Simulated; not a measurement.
# Mn4Se4, PBE with spin-orbit coupling: a self-consistent calculation at fixed positions

Program: an electronic-structure code (development build), plane waves with its own PAW datasets. The cell is strained, with displaced atoms. It was generated, and needn't be a real material.

## Input

Lengths are in Å, energies in eV and positions fractional. Keys for the starting density, mixing and convergence are left out.

```yaml
crystal:
  lattice:
    - [-2.817431, 0.002443, 2.698873]
    - [2.734571, -5.290836, 2.611127]
    - [2.81296, 5.374111, 2.699289]
  atoms:
    - { symbol: Mn, position: [0.999139, 0.033387, 0.006071] }
    - { symbol: Mn, position: [0.989932, 0.505894, 0.469636] }
    - { symbol: Mn, position: [0.459196, 0.005556, 0.483146] }
    - { symbol: Mn, position: [0.495043, 0.508389, 0.013048] }
    - { symbol: Se, position: [0.120592, 0.238849, 0.740847] }
    - { symbol: Se, position: [0.971271, 0.745294, 0.221937] }
    - { symbol: Se, position: [0.500725, 0.232956, 0.276809] }
    - { symbol: Se, position: [0.444, 0.733045, 0.738834] }
kpoints:
  mp_grid: { grid: [5, 3, 3], shift: [0.0, 0.0, 0.5] }
magnetization:
  noncollinear: true
  spin_orbit: true
scf:
  occupations: { method: fermi_dirac }
hamiltonian:
  pseudopotentials: { kind: paw_fr }
  xc: pbe
basis:
  ecutwfc: 420
```

## Result

- Free energy: -37467.5167 eV per cell, -4683.4396 eV per atom (its zero depends on the PAW datasets)
- Energy extrapolated to zero smearing: -37467.0732 eV per cell
- Valence electrons: 124
- k-points at the start of the run: 23
- Spin: spinor wavefunctions, with every site's spin moment under 0.01 μB

Electrons near each atom are the smooth valence density's integral over a sphere (radii in Å: Mn 1.40, Se 1.40). The spheres may overlap, only waves up to 11 Å⁻¹ are summed, and the values aren't ionic charges.

| Atom | Electrons |
|---|---|
| Mn 1 | 14.06 |
| Mn 2 | 14.11 |
| Mn 3 | 14.34 |
| Mn 4 | 14.16 |
| Se 5 | 15.06 |
| Se 6 | 15.04 |
| Se 7 | 15.11 |
| Se 8 | 14.92 |

Long-wave Fourier components of the smooth valence density, as its integral over the cell times exp(-iG·r), in electrons:

| h k l | d, Å | Re | Im |
|---|---|---|---|
| 0 0 1 | 6.293 | -1.47 | -5.22 |
| 0 1 0 | 6.163 | 0.31 | -2.05 |
| 0 1 -1 | 5.332 | -0.79 | 2.44 |
| 1 0 0 | 3.898 | -2.50 | -13.3 |
| 0 1 1 | 3.836 | -0.52 | 2.38 |
| 1 0 -1 | 3.366 | -9.85 | 5.68 |
| 1 -1 0 | 3.349 | 6.41 | -4.94 |
| 1 0 1 | 3.264 | 17.7 | 0.17 |
| 0 1 -2 | 3.252 | -7.86 | -1.41 |
| 1 1 0 | 3.242 | -5.73 | -1.67 |
| 0 2 -1 | 3.198 | 0.13 | 1.22 |
| 1 -1 1 | 3.150 | 1.25 | 13.1 |
| 0 0 2 | 3.146 | -1.73 | 0.67 |
| 1 1 -1 | 3.144 | 1.80 | -1.71 |

A later search on this cell and these settings reached a state 949 meV per atom lower, so the state above isn't the ground state.
